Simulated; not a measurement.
# Si2Au2Er2, r2SCAN: a self-consistent calculation at fixed positions

Program: an electronic-structure code (development build), plane waves with its own PAW datasets. The cell is a known structure type with other elements put in, then strained and with its atoms displaced. It was generated, and needn't be a real material.

## Input

Lengths are in Å, energies in eV and positions fractional. Keys for the starting density, mixing and convergence are left out.

```yaml
crystal:
  lattice:
    - [4.090968, 0.002322, 0.00292]
    - [-2.043472, 3.549259, 0.00078]
    - [0.005161, 0.004572, 7.269004]
  atoms:
    - { symbol: Si, position: [0.284678, 0.685019, 0.788304] }
    - { symbol: Si, position: [0.665107, 0.298639, 0.261947] }
    - { symbol: Au, position: [0.345038, 0.642474, 0.244896] }
    - { symbol: Au, position: [0.69207, 0.328454, 0.745393] }
    - { symbol: Er, position: [0.989232, 0.966507, 0.009277] }
    - { symbol: Er, position: [0.983715, 0.001571, 0.500722] }
kpoints:
  mp_grid: { grid: [5, 5, 3], shift: [0.5, 0.5, 0.0] }
magnetization:
  spin_polarized: false
scf:
  occupations: { method: fermi_dirac, width: 0.0127 }
  lower_state_search: standard
hamiltonian:
  pseudopotentials: { kind: paw }
  xc: r2scan
basis:
  ecutwfc: 500
```

## Result

- Free energy: -51801.0606 eV per cell, -8633.5101 eV per atom (its zero depends on the PAW datasets)
- Energy extrapolated to zero smearing: -51801.0411 eV per cell
- Valence electrons: 90
- k-points at the start of the run: 38
- Spin: not polarised

Electrons near each atom are the smooth valence density's integral over a sphere (radii in Å: Si 1.40, Au 1.40, Er 1.40). The spheres may overlap, only waves up to 11 Å⁻¹ are summed, and the values aren't ionic charges.

| Atom | Electrons |
|---|---|
| Si 1 | 4.14 |
| Si 2 | 3.95 |
| Au 3 | 18.39 |
| Au 4 | 18.41 |
| Er 5 | 20.21 |
| Er 6 | 20.12 |

Long-wave Fourier components of the smooth valence density, as its integral over the cell times exp(-iG·r), in electrons:

| h k l | d, Å | Re | Im |
|---|---|---|---|
| 0 0 1 | 7.269 | 0.57 | -1.17 |
| 0 0 2 | 3.635 | 2.19 | -2.58 |
| 0 1 0 | 3.550 | 16.0 | 1.80 |
| 1 0 0 | 3.546 | 18.6 | 3.99 |
| 1 -1 0 | 3.543 | 16.7 | 1.91 |
| 0 1 1 | 3.192 | 17.7 | 5.34 |
| 1 0 1 | 3.190 | -19.4 | 0.54 |
| 0 1 -1 | 3.189 | -18.7 | 3.40 |
| 1 -1 1 | 3.186 | 19.1 | -8.36 |
| 1 0 -1 | 3.185 | 19.2 | -3.79 |
| 1 -1 -1 | 3.184 | -19.4 | 2.50 |
| 0 1 2 | 2.541 | 36.7 | 2.56 |
| 1 0 2 | 2.541 | 35.3 | -0.07 |
| 0 1 -2 | 2.538 | 36.4 | 4.66 |

This state isn't known to be the ground state.
